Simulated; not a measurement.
# CoCr, LDA with spin-orbit coupling: a self-consistent calculation at fixed positions

Program: an electronic-structure code (development build), plane waves with its own PAW datasets. The cell is a known structure type with other elements put in, at an estimated volume, with no exact symmetry. It was generated, and needn't be a real material.

## Input

Lengths are in Å, energies in eV and positions fractional. Keys for the starting density, mixing and convergence are left out.

```yaml
crystal:
  lattice:
    - [2.6592206, -0.06288523, 0.04074934]
    - [-0.00500798, 2.54211761, 0.01904764]
    - [-0.0319858, -0.07804344, 3.54650331]
  atoms:
    - { symbol: Co, position: [0.001725814, 0.037109504, 0.988336144], spin: 1.88, spin_axis: [0.0, 0.0, 1.0] }
    - { symbol: Cr, position: [0.542219504, 0.502390386, 0.496101696], spin: 1.88, spin_axis: [0.86603, 0.0, 0.5] }
kpoints:
  mp_grid: { grid: [7, 7, 5], shift: [0.5, 0.5, 0.0] }
magnetization:
  noncollinear: true
  spin_orbit: true
scf:
  occupations: { method: fermi_dirac, width: 0.0281 }
hamiltonian:
  pseudopotentials: { kind: paw_fr }
  xc: lda
basis:
  ecutwfc: 420
```

## Result

The moments were held by a constraint that the input above leaves out: spin_locking {"lock_directions": true}.

- Free energy: -8385.7049 eV per cell, -4192.8524 eV per atom (its zero depends on the PAW datasets)
- Energy extrapolated to zero smearing: -8385.7013 eV per cell
- Valence electrons: 31
- k-points at the start of the run: 245
- Spin: spinor wavefunctions
- Total spin moment of the cell: about (0.1, 0.0, 0.1) μB

Electrons near each atom are the smooth valence density's integral over a sphere (radii in Å: Co 1.39, Cr 1.40). The spheres may overlap, only waves up to 11 Å⁻¹ are summed, and the values aren't ionic charges. The spin moments are the program's own, under a smooth weight round each atom that overlaps its neighbours', so an atom can show some of a neighbour's spin and they needn't add up to the total.

| Atom | Electrons | Spin moment (x, y, z), μB |
|---|---|---|
| Co 1 | 16.99 | 0.00, 0.00, 0.00 |
| Cr 2 | 13.67 | 0.10, 0.00, 0.06 |

Long-wave Fourier components of the smooth valence density, as its integral over the cell times exp(-iG·r), in electrons:

| h k l | d, Å | Re | Im |
|---|---|---|---|
| 0 0 1 | 3.547 | 3.20 | 0.75 |
| 1 0 0 | 2.659 | 3.51 | 2.14 |
| 0 1 0 | 2.541 | 2.89 | -2.53 |
| 1 0 1 | 2.134 | 16.8 | -1.04 |
| 1 0 -1 | 2.121 | 16.6 | -2.83 |
| 0 1 -1 | 2.080 | 16.2 | -3.23 |
| 0 1 1 | 2.052 | 16.3 | -1.48 |
| 1 -1 0 | 1.861 | 14.5 | 0.49 |
| 1 1 0 | 1.814 | 14.0 | -3.70 |
| 0 0 2 | 1.774 | 14.1 | 1.52 |
| 1 -1 1 | 1.658 | 2.55 | 3.46 |
| 1 -1 -1 | 1.638 | 2.85 | 2.53 |
| 1 1 -1 | 1.619 | 2.57 | -0.91 |
| 1 1 1 | 1.611 | 2.77 | -0.05 |
